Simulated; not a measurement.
# H6FeTl2, a composed functional: a self-consistent calculation at fixed positions

Program: an electronic-structure code (development build), plane waves with its own PAW datasets. The cell is a known structure type with other elements put in, at an estimated volume. It was generated, and needn't be a real material.

## Input

Lengths are in Å, energies in eV and positions fractional. Keys for the starting density, mixing and convergence are left out.

```yaml
crystal:
  lattice:
    - [0.0, 3.511116, 3.511116]
    - [3.511116, 0.0, 3.511116]
    - [3.511116, 3.511116, 0.0]
  atoms:
    - { symbol: H, position: [0.758, 0.242, 0.242] }
    - { symbol: H, position: [0.242, 0.758, 0.242] }
    - { symbol: H, position: [0.242, 0.758, 0.758] }
    - { symbol: H, position: [0.758, 0.242, 0.758] }
    - { symbol: H, position: [0.242, 0.242, 0.758] }
    - { symbol: H, position: [0.758, 0.758, 0.242] }
    - { symbol: Fe, position: [0.0, 0.0, 0.0] }
    - { symbol: Tl, position: [0.25, 0.25, 0.25] }
    - { symbol: Tl, position: [0.75, 0.75, 0.75] }
kpoints:
  mp_grid: { grid: [3, 3, 3], shift: [0, 0, 0] }
magnetization:
  spin_polarized: false
scf:
  occupations: { method: fermi_dirac }
hamiltonian:
  pseudopotentials: { kind: paw }
  xc:
    exchange: pbe
    correlation: pbe
    exx: { coeff: 0.206, omega: 0.134 }
basis:
  ecutwfc: 420
```

## Result

The hybrid ran on the mesh above. Its free energy and density were then corrected to a 5×5×5 mesh, by adding the change that a PBE run showed between the two meshes.

- Free energy: -27464.2905 eV per cell, -3051.5878 eV per atom (its zero depends on the PAW datasets)
- Valence electrons: 48
- k-points at the start of the run: 4
- Spin: not polarised

Electrons near each atom are the smooth valence density's integral over a sphere (radii in Å: H 0.66, Fe 1.40, Tl 1.40). The spheres may overlap, only waves up to 11 Å⁻¹ are summed, and the values aren't ionic charges.

| Atom | Electrons |
|---|---|
| H 1 | 0.63 |
| H 2 | 0.63 |
| H 3 | 0.63 |
| H 4 | 0.63 |
| H 5 | 0.63 |
| H 6 | 0.63 |
| Fe 7 | 16.21 |
| Tl 8 | 11.21 |
| Tl 9 | 11.21 |

Long-wave Fourier components of the smooth valence density, as its integral over the cell times exp(-iG·r), in electrons:

| h k l | d, Å | Re | Im |
|---|---|---|---|
| 0 0 1 | 4.054 | 13.5 | 0.00 |
| 0 1 0 | 4.054 | 13.5 | 0.00 |
| 1 0 0 | 4.054 | 13.5 | 0.00 |
| 1 1 1 | 4.054 | 13.5 | 0.00 |
| 0 1 1 | 3.511 | -2.09 | 0.00 |
| 1 0 1 | 3.511 | -2.09 | 0.00 |
| 1 1 0 | 3.511 | -2.09 | 0.00 |
| 0 1 -1 | 2.483 | 19.9 | 0.00 |
| 1 0 -1 | 2.483 | 19.9 | 0.00 |
| 1 1 2 | 2.483 | 19.9 | 0.00 |
| 1 2 1 | 2.483 | 19.9 | 0.00 |
| 1 -1 0 | 2.483 | 19.9 | 0.00 |
| 2 1 1 | 2.483 | 19.9 | 0.00 |
| 0 1 2 | 2.117 | 8.70 | 0.00 |

This state isn't known to be the ground state.
